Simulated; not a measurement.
# PdHgCl6Cs2, LDA with spin-orbit coupling: a self-consistent calculation at fixed positions

Program: an electronic-structure code (development build), plane waves with its own PAW datasets. The cell is strained, with displaced atoms. It was generated, and needn't be a real material.

## Input

Lengths are in Å, energies in eV and positions fractional. Keys for the starting density, mixing and convergence are left out.

```yaml
crystal:
  lattice:
    - [0.031383, 7.491974, 0.007508]
    - [7.539888, 0.031383, -0.030049]
    - [3.807619, 3.756186, -5.480792]
  atoms:
    - { symbol: Pd, position: [0.989761, 0.980486, 0.029068] }
    - { symbol: Hg, position: [0.47912, 0.486909, 0.99711] }
    - { symbol: Cl, position: [0.29385, 0.3215, 0.414384] }
    - { symbol: Cl, position: [0.691386, 0.709684, 0.596218] }
    - { symbol: Cs, position: [0.761199, 0.274404, 0.477979] }
    - { symbol: Cs, position: [0.237156, 0.731403, 0.520266] }
    - { symbol: Cl, position: [0.181232, 0.228225, 0.003359] }
    - { symbol: Cl, position: [0.221006, 0.769556, 0.993238] }
    - { symbol: Cl, position: [0.795209, 0.786855, 0.981299] }
    - { symbol: Cl, position: [0.778249, 0.231608, 0.971171] }
kpoints:
  mp_grid: { grid: [3, 3, 4], shift: [0.5, 0.5, 0.0] }
magnetization:
  noncollinear: true
  spin_orbit: true
scf:
  occupations: { method: fermi_dirac, width: 0.0227 }
hamiltonian:
  pseudopotentials: { kind: paw_fr }
  xc: lda
basis:
  ecutwfc: 420
```

## Result

- Free energy: -37701.5794 eV per cell, -3770.1579 eV per atom (its zero depends on the PAW datasets)
- Energy extrapolated to zero smearing: -37701.5794 eV per cell
- Valence electrons: 98
- k-points at the start of the run: 19
- Spin: spinor wavefunctions, with every site's spin moment under 0.01 μB

Electrons near each atom are the smooth valence density's integral over a sphere (radii in Å: Pd 1.40, Hg 1.40, Cl 1.28, Cs 1.40). The spheres may overlap, only waves up to 11 Å⁻¹ are summed, and the values aren't ionic charges.

| Atom | Electrons |
|---|---|
| Pd 1 | 17.32 |
| Hg 2 | 18.71 |
| Cl 3 | 6.19 |
| Cl 4 | 6.27 |
| Cs 5 | 6.65 |
| Cs 6 | 6.65 |
| Cl 7 | 6.25 |
| Cl 8 | 6.18 |
| Cl 9 | 6.17 |
| Cl 10 | 6.14 |

Long-wave Fourier components of the smooth valence density, as its integral over the cell times exp(-iG·r), in electrons:

| h k l | d, Å | Re | Im |
|---|---|---|---|
| 0 1 1 | 6.231 | -0.40 | -2.07 |
| 1 0 0 | 6.187 | 2.17 | -1.11 |
| 0 1 0 | 6.185 | -3.85 | 0.84 |
| 1 0 1 | 6.175 | 1.07 | -3.88 |
| 0 0 1 | 5.469 | 33.2 | -0.43 |
| 1 1 1 | 5.337 | 32.1 | 3.57 |
| 1 -1 0 | 5.292 | 31.4 | 2.54 |
| 1 1 2 | 3.828 | 28.6 | 3.12 |
| 1 -1 -1 | 3.817 | 29.3 | 2.45 |
| 1 1 0 | 3.812 | 30.2 | 5.61 |
| 1 -1 1 | 3.790 | 28.7 | -2.36 |
| 0 2 1 | 3.770 | 27.6 | 0.71 |
| 2 0 1 | 3.746 | 29.0 | 1.54 |
| 0 1 2 | 3.293 | 7.53 | -5.04 |

This state isn't known to be the ground state.
